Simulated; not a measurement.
# CoWO6Ag2, PBE +U: a self-consistent calculation at fixed positions

Program: an electronic-structure code (development build), plane waves with its own PAW datasets. The cell is a known structure type with other elements put in, at an estimated volume. It was generated, and needn't be a real material.

## Input

Lengths are in Å, energies in eV and positions fractional. Keys for the starting density, mixing and convergence are left out.

```yaml
crystal:
  lattice:
    - [0.0, 3.649413, 3.649413]
    - [3.649413, 0.0, 3.649413]
    - [3.649413, 3.649413, 0.0]
  atoms:
    - { symbol: Co, position: [0.5, 0.5, 0.5] }
    - { symbol: W, position: [0.0, 0.0, 0.0] }
    - { symbol: O, position: [0.725, 0.275, 0.275] }
    - { symbol: O, position: [0.275, 0.725, 0.275] }
    - { symbol: O, position: [0.275, 0.725, 0.725] }
    - { symbol: O, position: [0.725, 0.275, 0.725] }
    - { symbol: O, position: [0.275, 0.275, 0.725] }
    - { symbol: O, position: [0.725, 0.725, 0.275] }
    - { symbol: Ag, position: [0.25, 0.25, 0.25] }
    - { symbol: Ag, position: [0.75, 0.75, 0.75] }
kpoints:
  mp_grid: { grid: [4, 4, 4], shift: [0.0, 0.0, 0.0] }
magnetization:
  spin_polarized: true
  magnetic_field: 11.01
scf:
  occupations: { method: fermi_dirac }
hamiltonian:
  pseudopotentials: { kind: paw }
  xc: pbe
  hubbard:
    projectors: all-electron-ortho-atomic
    sites:
      - { species: Co, l: d, u: 5.23, j: 0.92 }
      - { species: W, l: d, u: 3.32, j: 0.44 }
basis:
  ecutwfc: 420
```

## Result

- Free energy: -34079.9405 eV per cell, -3407.9941 eV per atom (its zero depends on the PAW datasets)
- Energy extrapolated to zero smearing: -34079.8547 eV per cell
- Valence electrons: 105
- k-points at the start of the run: 8
- Spin: collinear
- Total spin moment of the cell: about 0.2 μB

Electrons near each atom are the smooth valence density's integral over a sphere (radii in Å: Co 1.39, W 1.40, O 0.95, Ag 1.40). The spheres may overlap, only waves up to 11 Å⁻¹ are summed, and the values aren't ionic charges. The spin moments are the program's own, from other spheres that don't overlap.

| Atom | Electrons | Spin moment, μB |
|---|---|---|
| Co 1 | 22.14 | 0.06 |
| W 2 | 12.72 | -0.01 |
| O 3 | 5.85 | 0.01 |
| O 4 | 5.85 | 0.01 |
| O 5 | 5.85 | 0.01 |
| O 6 | 5.85 | 0.01 |
| O 7 | 5.85 | 0.01 |
| O 8 | 5.85 | 0.01 |
| Ag 9 | 17.96 | 0.02 |
| Ag 10 | 17.96 | 0.02 |

Long-wave Fourier components of the smooth valence density, as its integral over the cell times exp(-iG·r), in electrons:

| h k l | d, Å | Re | Im |
|---|---|---|---|
| 0 0 1 | 4.214 | -9.52 | 0.00 |
| 0 1 0 | 4.214 | -9.52 | 0.00 |
| 1 0 0 | 4.214 | -9.52 | 0.00 |
| 1 1 1 | 4.214 | -9.52 | 0.00 |
| 0 1 1 | 3.649 | 3.82 | 0.00 |
| 1 0 1 | 3.649 | 3.82 | 0.00 |
| 1 1 0 | 3.649 | 3.82 | 0.00 |
| 0 1 -1 | 2.580 | 32.5 | 0.00 |
| 1 0 -1 | 2.580 | 32.5 | 0.00 |
| 1 1 2 | 2.580 | 32.5 | 0.00 |
| 1 2 1 | 2.580 | 32.5 | 0.00 |
| 1 -1 0 | 2.580 | 32.5 | 0.00 |
| 2 1 1 | 2.580 | 32.5 | 0.00 |
| 0 1 2 | 2.201 | -4.73 | 0.00 |

This state isn't known to be the ground state.
